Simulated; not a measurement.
# AgO2Ca2Cl2, PBE: a self-consistent calculation at fixed positions

Program: an electronic-structure code (development build), plane waves with its own PAW datasets. The cell is a known structure type with other elements put in, at an estimated volume. It was generated, and needn't be a real material.

## Input

Lengths are in Å, energies in eV and positions fractional. Keys for the starting density, mixing and convergence are left out.

```yaml
crystal:
  lattice:
    - [0.0, 3.817719, 0.0]
    - [3.817719, 0.0, 0.0]
    - [1.90886, 1.90886, -8.5044]
  atoms:
    - { symbol: Ag, position: [0.0, 0.0, 0.0] }
    - { symbol: O, position: [0.5, 0.0, 0.0] }
    - { symbol: O, position: [0.0, 0.5, 0.0] }
    - { symbol: Ca, position: [0.4097, 0.4097, 0.1806] }
    - { symbol: Ca, position: [0.5903, 0.5903, 0.8194] }
    - { symbol: Cl, position: [0.1707, 0.1707, 0.6586] }
    - { symbol: Cl, position: [0.8293, 0.8293, 0.3414] }
kpoints:
  mp_grid: { grid: [5, 5, 2], shift: [0.0, 0.0, 0.0] }
magnetization:
  spin_polarized: false
scf:
  occupations: { method: fermi_dirac }
  lower_state_search: "off"
hamiltonian:
  pseudopotentials: { kind: paw }
  xc: pbe
basis:
  ecutwfc: 420
```

## Result

- Free energy: -14524.4323 eV per cell, -2074.9189 eV per atom (its zero depends on the PAW datasets)
- Energy extrapolated to zero smearing: -14524.4255 eV per cell
- Valence electrons: 65
- k-points at the start of the run: 18
- Spin: not polarised

Electrons near each atom are the smooth valence density's integral over a sphere (radii in Å: Ag 1.40, O 0.95, Ca 1.40, Cl 1.28). The spheres may overlap, only waves up to 11 Å⁻¹ are summed, and the values aren't ionic charges.

| Atom | Electrons |
|---|---|
| Ag 1 | 19.26 |
| O 2 | 5.83 |
| O 3 | 5.83 |
| Ca 4 | 8.48 |
| Ca 5 | 8.48 |
| Cl 6 | 6.22 |
| Cl 7 | 6.22 |

Long-wave Fourier components of the smooth valence density, as its integral over the cell times exp(-iG·r), in electrons:

| h k l | d, Å | Re | Im |
|---|---|---|---|
| 0 0 1 | 8.504 | 30.1 | 0.00 |
| 0 0 2 | 4.252 | 12.6 | 0.00 |
| 0 1 0 | 3.725 | 7.64 | 0.00 |
| 0 1 1 | 3.725 | 7.64 | 0.00 |
| 1 0 0 | 3.725 | 7.64 | 0.00 |
| 1 0 1 | 3.725 | 7.64 | 0.00 |
| 0 1 2 | 3.167 | 6.85 | 0.00 |
| 0 1 -1 | 3.167 | 6.85 | 0.00 |
| 1 0 2 | 3.167 | 6.85 | 0.00 |
| 1 0 -1 | 3.167 | 6.85 | 0.00 |
| 0 0 3 | 2.835 | 16.6 | 0.00 |
| 1 1 1 | 2.700 | 19.4 | 0.00 |
| 1 -1 0 | 2.700 | 19.4 | 0.00 |
| 1 1 0 | 2.573 | 4.31 | 0.00 |

This state isn't known to be the ground state.
